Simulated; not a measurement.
# P8Co4, a composed functional: a self-consistent calculation at fixed positions

Program: an electronic-structure code (development build), plane waves with its own PAW datasets. The cell matches entry 1536136 of the Crystallography Open Database, at 1.021 times its volume per atom.

## Input

Lengths are in Å, energies in eV and positions fractional. Keys for the starting density, mixing and convergence are left out.

```yaml
crystal:
  lattice:
    - [5.59028492, 0.0, 0.0]
    - [0.0, 5.58827076, 0.0]
    - [-2.36340851, 0.0, 5.13605287]
  atoms:
    - { symbol: P, position: [0.3383, 0.37213, 0.18196] }
    - { symbol: P, position: [0.6617, 0.87213, 0.31804] }
    - { symbol: P, position: [0.6617, 0.62787, 0.81804] }
    - { symbol: P, position: [0.3383, 0.12787, 0.68196] }
    - { symbol: Co, position: [0.27079, 0.00124, 0.28585] }
    - { symbol: Co, position: [0.72921, 0.50124, 0.21415] }
    - { symbol: Co, position: [0.72921, 0.99876, 0.71415] }
    - { symbol: Co, position: [0.27079, 0.49876, 0.78585] }
    - { symbol: P, position: [0.15899, 0.62666, 0.36478] }
    - { symbol: P, position: [0.84101, 0.12666, 0.13522] }
    - { symbol: P, position: [0.84101, 0.37334, 0.63522] }
    - { symbol: P, position: [0.15899, 0.87334, 0.86478] }
kpoints:
  mp_grid: { grid: [4, 3, 4], shift: [0.0, 0.0, 0.0] }
magnetization:
  spin_polarized: false
scf:
  occupations: { method: tetrahedron }
  lower_state_search: "off"
hamiltonian:
  pseudopotentials: { kind: paw }
  xc: { exchange: rpbe, correlation: lda }
basis:
  ecutwfc: 420
```

## Result

- Free energy: -26838.2783 eV per cell, -2236.5232 eV per atom (its zero depends on the PAW datasets)
- Valence electrons: 108
- k-points at the start of the run: 20
- Spin: not polarised

Electrons near each atom are the smooth valence density's integral over a sphere (radii in Å: P 1.39, Co 1.39). The spheres may overlap, only waves up to 11 Å⁻¹ are summed, and the values aren't ionic charges.

| Atom | Electrons |
|---|---|
| P 1 | 4.95 |
| P 2 | 4.95 |
| P 3 | 4.95 |
| P 4 | 4.95 |
| Co 5 | 17.52 |
| Co 6 | 17.52 |
| Co 7 | 17.52 |
| Co 8 | 17.52 |
| P 9 | 4.83 |
| P 10 | 4.83 |
| P 11 | 4.83 |
| P 12 | 4.83 |

Long-wave Fourier components of the smooth valence density, as its integral over the cell times exp(-iG·r), in electrons:

| h k l | d, Å | Re | Im |
|---|---|---|---|
| 1 0 0 | 5.078 | -7.70 | 0.00 |
| 0 1 1 | 3.781 | -10.7 | 0.00 |
| 0 1 -1 | 3.781 | -10.7 | 0.00 |
| 1 1 0 | 3.758 | -0.52 | 0.00 |
| 1 -1 0 | 3.758 | 0.52 | 0.00 |
| 1 1 -1 | 3.612 | 49.1 | 0.00 |
| 1 -1 -1 | 3.612 | 49.1 | 0.00 |
| 1 0 -2 | 2.814 | -14.9 | 0.00 |
| 0 2 0 | 2.794 | 48.4 | 0.00 |
| 1 1 1 | 2.665 | -37.1 | 0.00 |
| 1 -1 1 | 2.665 | -37.1 | 0.00 |
| 0 0 2 | 2.568 | -45.7 | 0.00 |
| 2 0 0 | 2.539 | -48.7 | 0.00 |
| 1 1 -2 | 2.513 | 2.19 | 0.00 |

This state isn't known to be the ground state.
